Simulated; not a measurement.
# C4La2B4TbS2Rb, LDA: a self-consistent calculation at fixed positions

Program: an electronic-structure code (development build), plane waves with its own PAW datasets. The cell is a stack of two films. It was generated, and needn't be a real material.

## Input

Lengths are in Å, energies in eV and positions fractional. Keys for the starting density, mixing and convergence are left out.

```yaml
crystal:
  lattice:
    - [8.693684, 0.017991, -0.028841]
    - [0.008004, 3.869829, 0.0234]
    - [-0.022381, 0.040814, 6.893715]
  atoms:
    - { symbol: C, position: [0.960898, 0.464556, 0.290669] }
    - { symbol: C, position: [0.488304, 0.792013, 0.211967] }
    - { symbol: C, position: [0.962377, 0.117691, 0.290405] }
    - { symbol: C, position: [0.4275, 0.793067, 0.376727] }
    - { symbol: La, position: [0.660823, 0.287861, 0.41028] }
    - { symbol: La, position: [0.257748, 0.292225, 0.172982] }
    - { symbol: B, position: [0.009536, 0.792711, 0.164881] }
    - { symbol: B, position: [0.554719, 0.520116, 0.056271] }
    - { symbol: B, position: [0.908364, 0.792399, 0.42577] }
    - { symbol: B, position: [0.554242, 0.070897, 0.052152] }
    - { symbol: Tb, position: [0.687129, 0.848724, 0.773237] }
    - { symbol: S, position: [0.475986, 0.340388, 0.735237] }
    - { symbol: S, position: [0.895484, 0.343539, 0.80174] }
    - { symbol: Rb, position: [0.184126, 0.839507, 0.772009] }
kpoints:
  mp_grid: { grid: [2, 5, 3], shift: [0.5, 0.5, 0.5] }
magnetization:
  spin_polarized: false
scf:
  occupations: { method: fermi_dirac }
  lower_state_search: "off"
hamiltonian:
  pseudopotentials: { kind: paw }
  xc: lda
basis:
  ecutwfc: 420
```

## Result

- Free energy: -28361.9665 eV per cell, -2025.8547 eV per atom (its zero depends on the PAW datasets)
- Energy extrapolated to zero smearing: -28361.5416 eV per cell
- Valence electrons: 90
- k-points at the start of the run: 15
- Spin: not polarised

Electrons near each atom are the smooth valence density's integral over a sphere (radii in Å: C 1.06, La 1.40, B 1.15, Tb 1.40, S 1.32, Rb 1.40). The spheres may overlap, only waves up to 11 Å⁻¹ are summed, and the values aren't ionic charges.

| Atom | Electrons |
|---|---|
| C 1 | 4.44 |
| C 2 | 4.70 |
| C 3 | 4.46 |
| C 4 | 4.21 |
| La 5 | 8.36 |
| La 6 | 8.27 |
| B 7 | 3.19 |
| B 8 | 3.06 |
| B 9 | 3.03 |
| B 10 | 3.08 |
| Tb 11 | 17.18 |
| S 12 | 5.35 |
| S 13 | 5.28 |
| Rb 14 | 7.51 |

Long-wave Fourier components of the smooth valence density, as its integral over the cell times exp(-iG·r), in electrons:

| h k l | d, Å | Re | Im |
|---|---|---|---|
| 1 0 0 | 8.694 | -10.2 | 13.1 |
| 0 0 1 | 6.893 | 1.62 | 3.71 |
| 1 0 -1 | 5.419 | 12.0 | -1.69 |
| 1 0 1 | 5.384 | -13.0 | -10.0 |
| 2 0 0 | 4.347 | -2.00 | -9.84 |
| 0 1 0 | 3.870 | 5.73 | 4.60 |
| 2 0 -1 | 3.688 | -12.3 | 11.3 |
| 2 0 1 | 3.666 | 9.62 | -16.5 |
| 1 1 0 | 3.541 | -5.75 | 0.73 |
| 1 -1 0 | 3.530 | 1.90 | 6.39 |
| 0 0 2 | 3.447 | -27.6 | 8.55 |
| 0 1 1 | 3.392 | -11.0 | 8.69 |
| 0 1 -1 | 3.357 | 12.7 | -5.68 |
| 1 0 -2 | 3.211 | 8.67 | -5.02 |

This state isn't known to be the ground state.
